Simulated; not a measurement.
# Eu2Cu6Ge5, PBE: a self-consistent calculation at fixed positions

Program: an electronic-structure code (development build), plane waves with its own PAW datasets. The cell is a known structure type with other elements put in, at an estimated volume. It was generated, and needn't be a real material.

## Input

Lengths are in Å, energies in eV and positions fractional. Keys for the starting density, mixing and convergence are left out.

```yaml
crystal:
  lattice:
    - [0.0, 4.087526, 0.0]
    - [4.087526, 0.0, 0.0]
    - [2.043763, 2.043763, -12.345944]
  atoms:
    - { symbol: Eu, position: [0.35104, 0.35104, 0.29792] }
    - { symbol: Eu, position: [0.64896, 0.64896, 0.70208] }
    - { symbol: Cu, position: [0.05232, 0.55232, 0.89536] }
    - { symbol: Cu, position: [0.55232, 0.05232, 0.89536] }
    - { symbol: Cu, position: [0.94768, 0.44768, 0.10464] }
    - { symbol: Cu, position: [0.44768, 0.94768, 0.10464] }
    - { symbol: Cu, position: [0.75, 0.25, 0.5] }
    - { symbol: Cu, position: [0.25, 0.75, 0.5] }
    - { symbol: Ge, position: [0.5, 0.5, 0.0] }
    - { symbol: Ge, position: [0.1057, 0.1057, 0.7886] }
    - { symbol: Ge, position: [0.8943, 0.8943, 0.2114] }
    - { symbol: Ge, position: [0.1971, 0.1971, 0.6058] }
    - { symbol: Ge, position: [0.8029, 0.8029, 0.3942] }
kpoints:
  mp_grid: { grid: [5, 5, 2], shift: [0.0, 0.0, 0.5] }
magnetization:
  spin_polarized: false
scf:
  occupations: { method: fermi_dirac, width: 0.0142 }
  lower_state_search: "off"
hamiltonian:
  pseudopotentials: { kind: paw }
  xc: pbe
basis:
  ecutwfc: 420
```

## Result

- Free energy: -78748.8429 eV per cell, -6057.6033 eV per atom (its zero depends on the PAW datasets)
- Energy extrapolated to zero smearing: -78748.8219 eV per cell
- Valence electrons: 218
- k-points at the start of the run: 15
- Spin: not polarised

Electrons near each atom are the smooth valence density's integral over a sphere (radii in Å: Eu 1.40, Cu 1.40, Ge 1.40). The spheres may overlap, only waves up to 11 Å⁻¹ are summed, and the values aren't ionic charges.

| Atom | Electrons |
|---|---|
| Eu 1 | 14.94 |
| Eu 2 | 14.94 |
| Cu 3 | 18.76 |
| Cu 4 | 18.76 |
| Cu 5 | 18.76 |
| Cu 6 | 18.76 |
| Cu 7 | 18.74 |
| Cu 8 | 18.74 |
| Ge 9 | 13.32 |
| Ge 10 | 13.34 |
| Ge 11 | 13.34 |
| Ge 12 | 13.33 |
| Ge 13 | 13.33 |

Long-wave Fourier components of the smooth valence density, as its integral over the cell times exp(-iG·r), in electrons:

| h k l | d, Å | Re | Im |
|---|---|---|---|
| 0 0 1 | 12.346 | 10.8 | 0.00 |
| 0 0 2 | 6.173 | 25.8 | 0.00 |
| 0 0 3 | 4.115 | -33.5 | 0.00 |
| 0 1 0 | 4.033 | -0.47 | 0.00 |
| 0 1 1 | 4.033 | -0.47 | 0.00 |
| 1 0 0 | 4.033 | -0.47 | 0.00 |
| 1 0 1 | 4.033 | -0.47 | 0.00 |
| 0 1 2 | 3.661 | -16.3 | 0.00 |
| 0 1 -1 | 3.661 | -16.3 | 0.00 |
| 1 0 2 | 3.661 | -16.3 | 0.00 |
| 1 0 -1 | 3.661 | -16.3 | 0.00 |
| 0 1 3 | 3.149 | -8.98 | 0.00 |
| 0 1 -2 | 3.149 | -8.98 | 0.00 |
| 1 0 3 | 3.149 | -8.98 | 0.00 |

A later search on this cell and these settings reached a state 4.8 meV per atom lower, so the state above isn't the ground state.
